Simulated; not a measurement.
# Si2Au2Nb, PBE0: a self-consistent calculation at fixed positions

Program: an electronic-structure code (development build), plane waves with its own PAW datasets. The cell is a known structure type with other elements put in, then strained and with its atoms displaced. It was generated, and needn't be a real material.

## Input

Lengths are in Å, energies in eV and positions fractional. Keys for the starting density, mixing and convergence are left out.

```yaml
crystal:
  lattice:
    - [0.008693, 4.030788, 0.08182]
    - [4.196162, 0.008693, -0.031115]
    - [2.139907, 1.921186, -4.924729]
  atoms:
    - { symbol: Si, position: [0.317811, 0.387729, 0.232417] }
    - { symbol: Si, position: [0.588314, 0.56142, 0.744982] }
    - { symbol: Au, position: [0.715391, 0.168715, 0.540938] }
    - { symbol: Au, position: [0.296882, 0.766042, 0.488135] }
    - { symbol: Nb, position: [0.019721, 0.004127, 0.989434], spin: 1.0 }
kpoints:
  mp_grid: { grid: [5, 5, 4], shift: [0, 0, 0] }
magnetization:
  spin_polarized: true
scf:
  occupations: { method: gaussian, width: 0.0438 }
hamiltonian:
  pseudopotentials: { kind: paw }
  xc: pbe0
basis:
  ecutwfc: 420
```

## Result

- Free energy: -32123.0379 eV per cell, -6424.6076 eV per atom (its zero depends on the PAW datasets)
- Energy extrapolated to zero smearing: -32123.0379 eV per cell
- Valence electrons: 59
- k-points at the start of the run: 51
- Spin: collinear
- Total spin moment of the cell: about 1.5 μB

Electrons near each atom are the smooth valence density's integral over a sphere (radii in Å: Si 1.40, Au 1.40, Nb 1.40). The spheres may overlap, only waves up to 11 Å⁻¹ are summed, and the values aren't ionic charges. The spin moments are the program's own, from other spheres that don't overlap.

| Atom | Electrons | Spin moment, μB |
|---|---|---|
| Si 1 | 3.65 | -0.04 |
| Si 2 | 4.35 | -0.02 |
| Au 3 | 18.37 | -0.01 |
| Au 4 | 18.41 | -0.01 |
| Nb 5 | 11.04 | 1.28 |

Long-wave Fourier components of the smooth valence density, as its integral over the cell times exp(-iG·r), in electrons:

| h k l | d, Å | Re | Im |
|---|---|---|---|
| 0 0 1 | 4.947 | -20.6 | 3.53 |
| 0 1 1 | 3.884 | 2.64 | -0.59 |
| 0 1 0 | 3.842 | 13.6 | 0.96 |
| 1 0 0 | 3.784 | -0.96 | -1.50 |
| 1 0 1 | 3.679 | 8.14 | -1.80 |
| 1 1 1 | 2.913 | -12.9 | -1.12 |
| 1 -1 0 | 2.899 | -13.8 | 5.14 |
| 0 1 2 | 2.612 | 6.10 | 0.91 |
| 1 0 -1 | 2.604 | 14.8 | -0.46 |
| 0 1 -1 | 2.574 | -2.65 | -3.16 |
| 1 -1 -1 | 2.545 | 24.5 | -3.98 |
| 1 1 0 | 2.531 | 21.9 | 1.96 |
| 1 0 2 | 2.503 | 7.23 | -0.02 |
| 1 1 2 | 2.490 | 23.9 | -0.56 |

This state isn't known to be the ground state.
